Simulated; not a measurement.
# BYbCu3, PBE: a self-consistent calculation at fixed positions

Program: an electronic-structure code (development build), plane waves with its own PAW datasets. The cell is a known structure type with other elements put in, then strained and with its atoms displaced. It was generated, and needn't be a real material.

## Input

Lengths are in Å, energies in eV and positions fractional. Keys for the starting density, mixing and convergence are left out.

```yaml
crystal:
  lattice:
    - [4.165999, -0.031984, -0.028391]
    - [-0.031984, 4.317116, 0.01857]
    - [-0.028391, 0.01857, 4.031134]
  atoms:
    - { symbol: B, position: [0.489153, 0.508384, 0.505851] }
    - { symbol: Yb, position: [0.982115, 0.001244, 0.02833] }
    - { symbol: Cu, position: [0.99267, 0.502779, 0.510472] }
    - { symbol: Cu, position: [0.483499, 0.001681, 0.498243] }
    - { symbol: Cu, position: [0.496976, 0.485208, 0.988977] }
kpoints:
  mp_grid: { grid: [4, 4, 5], shift: [0.5, 0.5, 0.5] }
magnetization:
  spin_polarized: false
scf:
  occupations: { method: fermi_dirac }
  lower_state_search: "off"
hamiltonian:
  pseudopotentials: { kind: paw }
  xc: pbe
basis:
  ecutwfc: 420
```

## Result

- Free energy: -33826.5790 eV per cell, -6765.3158 eV per atom (its zero depends on the PAW datasets)
- Energy extrapolated to zero smearing: -33826.4964 eV per cell
- Valence electrons: 84
- k-points at the start of the run: 40
- Spin: not polarised

Electrons near each atom are the smooth valence density's integral over a sphere (radii in Å: B 1.15, Yb 1.40, Cu 1.40). The spheres may overlap, only waves up to 11 Å⁻¹ are summed, and the values aren't ionic charges.

| Atom | Electrons |
|---|---|
| B 1 | 2.97 |
| Yb 2 | 22.02 |
| Cu 3 | 18.68 |
| Cu 4 | 18.61 |
| Cu 5 | 18.77 |

Long-wave Fourier components of the smooth valence density, as its integral over the cell times exp(-iG·r), in electrons:

| h k l | d, Å | Re | Im |
|---|---|---|---|
| 0 1 0 | 4.317 | 0.89 | -1.46 |
| 1 0 0 | 4.165 | 0.74 | 0.77 |
| 0 0 1 | 4.031 | 0.44 | -1.28 |
| 1 -1 0 | 3.020 | 3.26 | -1.52 |
| 1 1 0 | 2.975 | 3.11 | 1.58 |
| 0 1 1 | 2.959 | 3.05 | -6.71 |
| 0 1 -1 | 2.933 | 2.90 | 3.40 |
| 1 0 -1 | 2.917 | 2.47 | 5.23 |
| 1 0 1 | 2.877 | 2.96 | -0.35 |
| 1 -1 -1 | 2.436 | 51.5 | 5.18 |
| 1 -1 1 | 2.398 | 51.7 | 0.65 |
| 1 1 -1 | 2.398 | 51.2 | 6.69 |
| 1 1 1 | 2.389 | 51.4 | 2.18 |
| 0 2 0 | 2.158 | 49.2 | 1.29 |

This state isn't known to be the ground state.
